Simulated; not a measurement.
# BrBi2LaO4, a composed functional: a self-consistent calculation at fixed positions

Program: an electronic-structure code (development build), plane waves with its own PAW datasets. The cell is a known structure type with other elements put in, at an estimated volume. It was generated, and needn't be a real material.

## Input

Lengths are in Å, energies in eV and positions fractional. Keys for the starting density, mixing and convergence are left out.

```yaml
crystal:
  lattice:
    - [3.855828, 0.0, 0.0]
    - [0.0, 3.855828, 0.0]
    - [0.0, 0.0, 9.072245]
  atoms:
    - { symbol: Br, position: [0.0, 0.0, 0.5] }
    - { symbol: Bi, position: [0.5, 0.5, 0.7257] }
    - { symbol: Bi, position: [0.5, 0.5, 0.2743] }
    - { symbol: La, position: [0.0, 0.0, 0.0] }
    - { symbol: O, position: [0.5, 0.0, 0.847] }
    - { symbol: O, position: [0.0, 0.5, 0.847] }
    - { symbol: O, position: [0.5, 0.0, 0.153] }
    - { symbol: O, position: [0.0, 0.5, 0.153] }
kpoints:
  mp_grid: { grid: [5, 5, 2], shift: [0.5, 0.5, 0.0] }
magnetization:
  spin_polarized: false
scf:
  occupations: { method: fermi_dirac }
  lower_state_search: "off"
hamiltonian:
  pseudopotentials: { kind: paw }
  xc: { exchange: pbe, correlation: pbe }
basis:
  ecutwfc: 420
```

## Result

- Free energy: -36100.9225 eV per cell, -4512.6153 eV per atom (its zero depends on the PAW datasets)
- Energy extrapolated to zero smearing: -36100.9225 eV per cell
- Valence electrons: 72
- k-points at the start of the run: 12
- Spin: not polarised

Electrons near each atom are the smooth valence density's integral over a sphere (radii in Å: Br 1.40, Bi 1.40, La 1.40, O 0.95). The spheres may overlap, only waves up to 11 Å⁻¹ are summed, and the values aren't ionic charges.

| Atom | Electrons |
|---|---|
| Br 1 | 6.09 |
| Bi 2 | 12.77 |
| Bi 3 | 12.77 |
| La 4 | 8.51 |
| O 5 | 5.74 |
| O 6 | 5.74 |
| O 7 | 5.74 |
| O 8 | 5.74 |

Long-wave Fourier components of the smooth valence density, as its integral over the cell times exp(-iG·r), in electrons:

| h k l | d, Å | Re | Im |
|---|---|---|---|
| 0 0 1 | 9.072 | 12.5 | 0.00 |
| 0 0 2 | 4.536 | -16.4 | 0.00 |
| 0 1 0 | 3.856 | -9.38 | 0.00 |
| 1 0 0 | 3.856 | -9.38 | 0.00 |
| 0 1 1 | 3.549 | 4.48 | 0.00 |
| 0 1 -1 | 3.549 | 4.48 | 0.00 |
| 1 0 1 | 3.549 | 4.48 | 0.00 |
| 1 0 -1 | 3.549 | 4.48 | 0.00 |
| 0 0 3 | 3.024 | -9.34 | 0.00 |
| 0 1 2 | 2.938 | 21.4 | 0.00 |
| 0 1 -2 | 2.938 | 21.4 | 0.00 |
| 1 0 2 | 2.938 | 21.4 | 0.00 |
| 1 0 -2 | 2.938 | 21.4 | 0.00 |
| 1 1 0 | 2.727 | 2.90 | 0.00 |

This state isn't known to be the ground state.
